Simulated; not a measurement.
# Tm2Si4Cr4, PBE +U: a self-consistent calculation at fixed positions

Program: an electronic-structure code (development build), plane waves with its own PAW datasets. The cell is a known structure type with other elements put in, at an estimated volume. It was generated, and needn't be a real material.

## Input

Lengths are in Å, energies in eV and positions fractional. Keys for the starting density, mixing and convergence are left out.

```yaml
crystal:
  lattice:
    - [0.0, 4.13528712, 0.0]
    - [8.27057424, 0.0, 0.0]
    - [2.06764356, 2.06764356, -4.72612803]
  atoms:
    - { symbol: Tm, position: [0.0, 0.0, 0.0] }
    - { symbol: Tm, position: [0.0, 0.5, 0.0] }
    - { symbol: Si, position: [0.375, 0.1875, 0.25] }
    - { symbol: Si, position: [0.375, 0.6875, 0.25] }
    - { symbol: Si, position: [0.625, 0.3125, 0.75] }
    - { symbol: Si, position: [0.625, 0.8125, 0.75] }
    - { symbol: Cr, position: [0.75, 0.125, 0.5] }
    - { symbol: Cr, position: [0.75, 0.625, 0.5] }
    - { symbol: Cr, position: [0.25, 0.375, 0.5] }
    - { symbol: Cr, position: [0.25, 0.875, 0.5] }
kpoints:
  mp_grid: { grid: [5, 3, 4], shift: [0.5, 0.5, 0.5] }
magnetization:
  spin_polarized: true
scf:
  occupations: { method: fermi_dirac }
hamiltonian:
  pseudopotentials: { kind: paw }
  xc: pbe
  hubbard:
    projectors: all-electron-ortho-atomic
    sites:
      - { species: Cr, l: d, u_eff: 4.31 }
      - { species: Tm, l: f, u_eff: 3.59 }
basis:
  ecutwfc: 420
```

## Result

- Free energy: -41867.4801 eV per cell, -4186.7480 eV per atom (its zero depends on the PAW datasets)
- Energy extrapolated to zero smearing: -41867.3604 eV per cell
- Valence electrons: 118
- k-points at the start of the run: 30 (the crystal's symmetry wasn't imposed)
- Spin: collinear
- Total spin moment of the cell: about 0.0 μB

Electrons near each atom are the smooth valence density's integral over a sphere (radii in Å: Tm 1.40, Si 1.40, Cr 1.40). The spheres may overlap, only waves up to 11 Å⁻¹ are summed, and the values aren't ionic charges. The spin moments are the program's own, from other spheres that don't overlap.

| Atom | Electrons | Spin moment, μB |
|---|---|---|
| Tm 1 | 20.85 | -1.53 |
| Tm 2 | 20.85 | 1.53 |
| Si 3 | 3.89 | 0.00 |
| Si 4 | 3.89 | 0.00 |
| Si 5 | 3.89 | 0.00 |
| Si 6 | 3.89 | 0.00 |
| Cr 7 | 13.68 | 3.39 |
| Cr 8 | 13.68 | 3.39 |
| Cr 9 | 13.68 | -3.39 |
| Cr 10 | 13.68 | -3.39 |

Long-wave Fourier components of the smooth valence density, as its integral over the cell times exp(-iG·r), in electrons:

| h k l | d, Å | Re | Im |
|---|---|---|---|
| 0 0 1 | 4.726 | -8.46 | 0.00 |
| 0 2 0 | 3.789 | 30.1 | 0.00 |
| 0 2 1 | 3.789 | 30.1 | 0.00 |
| 1 0 0 | 3.789 | 30.1 | 0.00 |
| 1 0 1 | 3.789 | 30.1 | 0.00 |
| 1 2 1 | 2.924 | -2.01 | 0.00 |
| 1 -2 0 | 2.924 | -2.00 | 0.00 |
| 0 2 2 | 2.506 | 29.6 | 0.00 |
| 0 2 -1 | 2.506 | 29.6 | 0.00 |
| 1 0 2 | 2.506 | 29.6 | 0.00 |
| 1 0 -1 | 2.506 | 29.6 | 0.00 |
| 1 2 0 | 2.487 | 60.5 | 0.00 |
| 1 2 2 | 2.487 | 60.5 | 0.00 |
| 1 -2 1 | 2.487 | 60.5 | 0.00 |

This state isn't known to be the ground state. An open f shell has many self-consistent states, and a run often ends in a higher one.
